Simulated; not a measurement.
# GeCu2S4PbAg3BO3, a composed functional: a self-consistent calculation at fixed positions

Program: an electronic-structure code (development build), plane waves with its own PAW datasets. The cell is a stack of two films. It was generated, and needn't be a real material.

## Input

Lengths are in Å, energies in eV and positions fractional. Keys for the starting density, mixing and convergence are left out.

```yaml
crystal:
  lattice:
    - [6.111257, -0.080175, 0.126194]
    - [-2.342091, -5.202232, 0.072894]
    - [0.182049, -0.214737, 8.995327]
  atoms:
    - { symbol: Ge, position: [0.187757, 0.219493, 0.481641] }
    - { symbol: Cu, position: [0.578361, 0.907954, 0.34113] }
    - { symbol: Cu, position: [0.356211, 0.297106, 0.046972] }
    - { symbol: S, position: [0.877364, 0.838734, 0.424816] }
    - { symbol: S, position: [0.495462, 0.131095, 0.536236] }
    - { symbol: S, position: [0.649293, 0.165189, 0.111757] }
    - { symbol: S, position: [0.29778, 0.499267, 0.274957] }
    - { symbol: Pb, position: [0.974861, 0.60223, 0.190383] }
    - { symbol: Ag, position: [0.193759, 0.879395, 0.683753] }
    - { symbol: Ag, position: [0.690171, 0.373944, 0.680011] }
    - { symbol: Ag, position: [0.786018, 0.977941, 0.848523] }
    - { symbol: B, position: [0.288661, 0.470998, 0.843421] }
    - { symbol: O, position: [0.050067, 0.36459, 0.893406] }
    - { symbol: O, position: [0.393418, 0.723989, 0.801995] }
    - { symbol: O, position: [0.430495, 0.341734, 0.842263] }
kpoints:
  mp_grid: { grid: [3, 4, 2], shift: [0.0, 0.5, 0.5] }
magnetization:
  spin_polarized: false
scf:
  occupations: { method: cold, width: 0.066 }
  lower_state_search: "off"
hamiltonian:
  pseudopotentials: { kind: paw }
  xc: { exchange: r2scan, correlation: pbe }
basis:
  ecutwfc: 500
```

## Result

- Free energy: -57775.6146 eV per cell, -3851.7076 eV per atom (its zero depends on the PAW datasets)
- Energy extrapolated to zero smearing: -57775.6153 eV per cell
- Valence electrons: 168
- k-points at the start of the run: 12
- Spin: not polarised

Electrons near each atom are the smooth valence density's integral over a sphere (radii in Å: Ge 1.40, Cu 1.40, S 1.32, Pb 1.40, Ag 1.40, B 1.15, O 0.95). The spheres may overlap, only waves up to 11 Å⁻¹ are summed, and the values aren't ionic charges.

| Atom | Electrons |
|---|---|
| Ge 1 | 13.09 |
| Cu 2 | 18.65 |
| Cu 3 | 18.68 |
| S 4 | 5.43 |
| S 5 | 6.15 |
| S 6 | 5.33 |
| S 7 | 5.50 |
| Pb 8 | 12.02 |
| Ag 9 | 18.26 |
| Ag 10 | 18.43 |
| Ag 11 | 17.88 |
| B 12 | 5.59 |
| O 13 | 5.79 |
| O 14 | 5.89 |
| O 15 | 5.97 |

Long-wave Fourier components of the smooth valence density, as its integral over the cell times exp(-iG·r), in electrons:

| h k l | d, Å | Re | Im |
|---|---|---|---|
| 0 0 1 | 8.982 | -1.04 | 19.4 |
| 1 0 0 | 5.599 | -17.2 | -6.04 |
| 0 1 0 | 5.228 | 13.3 | -17.6 |
| 1 -1 0 | 4.928 | 3.59 | -2.77 |
| 1 0 1 | 4.876 | -2.57 | 2.38 |
| 1 0 -1 | 4.636 | 0.87 | -4.18 |
| 0 1 1 | 4.613 | -9.13 | -6.68 |
| 0 0 2 | 4.491 | -17.7 | 6.54 |
| 0 1 -1 | 4.430 | -23.6 | -17.4 |
| 1 -1 1 | 4.331 | 24.9 | 9.59 |
| 1 -1 -1 | 4.310 | -5.35 | 8.81 |
| 1 0 2 | 3.604 | -15.2 | -25.1 |
| 0 1 2 | 3.488 | -13.4 | -11.2 |
| 1 0 -2 | 3.411 | 14.0 | -13.1 |

This state isn't known to be the ground state.
